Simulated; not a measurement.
# Ho2Ba2Te8, PBE: a self-consistent calculation at fixed positions

Program: an electronic-structure code (development build), plane waves with its own PAW datasets. The cell is a known structure type with other elements put in, then strained and with its atoms displaced. It was generated, and needn't be a real material.

## Input

Lengths are in Å, energies in eV and positions fractional. Keys for the starting density, mixing and convergence are left out.

```yaml
crystal:
  lattice:
    - [-0.159532, 6.422499, -0.15944]
    - [5.193853, -3.496427, 6.371537]
    - [5.174132, 3.234163, -6.259827]
  atoms:
    - { symbol: Ho, position: [0.351708, 0.500303, 0.77394] }
    - { symbol: Ho, position: [0.629779, 0.496199, 0.200747] }
    - { symbol: Ba, position: [0.079345, 0.887233, 0.687226] }
    - { symbol: Ba, position: [0.906417, 0.095361, 0.31154] }
    - { symbol: Te, position: [0.3859, 0.207675, 0.931375] }
    - { symbol: Te, position: [0.112442, 0.77284, 0.022955] }
    - { symbol: Te, position: [0.603272, 0.772632, 0.062464] }
    - { symbol: Te, position: [0.907694, 0.251815, 0.958741] }
    - { symbol: Te, position: [0.914152, 0.453647, 0.64575] }
    - { symbol: Te, position: [0.086385, 0.547254, 0.320041] }
    - { symbol: Te, position: [0.352205, 0.204614, 0.443544] }
    - { symbol: Te, position: [0.627678, 0.785941, 0.537099] }
kpoints:
  mp_grid: { grid: [3, 3, 3], shift: [0.0, 0.5, 0.0] }
magnetization:
  spin_polarized: false
scf:
  occupations: { method: fermi_dirac }
  lower_state_search: "off"
hamiltonian:
  pseudopotentials: { kind: paw }
  xc: pbe
basis:
  ecutwfc: 420
```

## Result

- Free energy: -90385.3254 eV per cell, -7532.1104 eV per atom (its zero depends on the PAW datasets)
- Energy extrapolated to zero smearing: -90384.5645 eV per cell
- Valence electrons: 190
- k-points at the start of the run: 14
- Spin: not polarised

Electrons near each atom are the smooth valence density's integral over a sphere (radii in Å: Ho 1.40, Ba 1.40, Te 1.40). The spheres may overlap, only waves up to 11 Å⁻¹ are summed, and the values aren't ionic charges.

| Atom | Electrons |
|---|---|
| Ho 1 | 18.84 |
| Ho 2 | 18.84 |
| Ba 3 | 7.38 |
| Ba 4 | 7.39 |
| Te 5 | 14.05 |
| Te 6 | 14.06 |
| Te 7 | 14.07 |
| Te 8 | 14.06 |
| Te 9 | 14.05 |
| Te 10 | 14.03 |
| Te 11 | 14.16 |
| Te 12 | 14.17 |

Long-wave Fourier components of the smooth valence density, as its integral over the cell times exp(-iG·r), in electrons:

| h k l | d, Å | Re | Im |
|---|---|---|---|
| 0 0 1 | 7.975 | 14.6 | -0.50 |
| 0 1 0 | 7.957 | -38.2 | 0.81 |
| 0 1 -1 | 6.231 | -5.48 | 0.23 |
| 1 -1 1 | 5.818 | -11.8 | -4.38 |
| 1 0 0 | 5.590 | -4.98 | -4.02 |
| 1 -1 0 | 5.578 | 14.9 | 0.93 |
| 1 0 1 | 5.332 | 15.9 | 1.13 |
| 0 1 1 | 5.179 | 7.81 | 0.42 |
| 1 -2 1 | 4.245 | 0.97 | -4.83 |
| 1 -1 2 | 4.138 | -8.20 | -3.71 |
| 1 0 -1 | 4.073 | -19.1 | -2.57 |
| 0 0 2 | 3.987 | 10.0 | -1.47 |
| 0 2 0 | 3.978 | -10.3 | 0.59 |
| 1 1 0 | 3.969 | -8.55 | -3.24 |

This state isn't known to be the ground state.
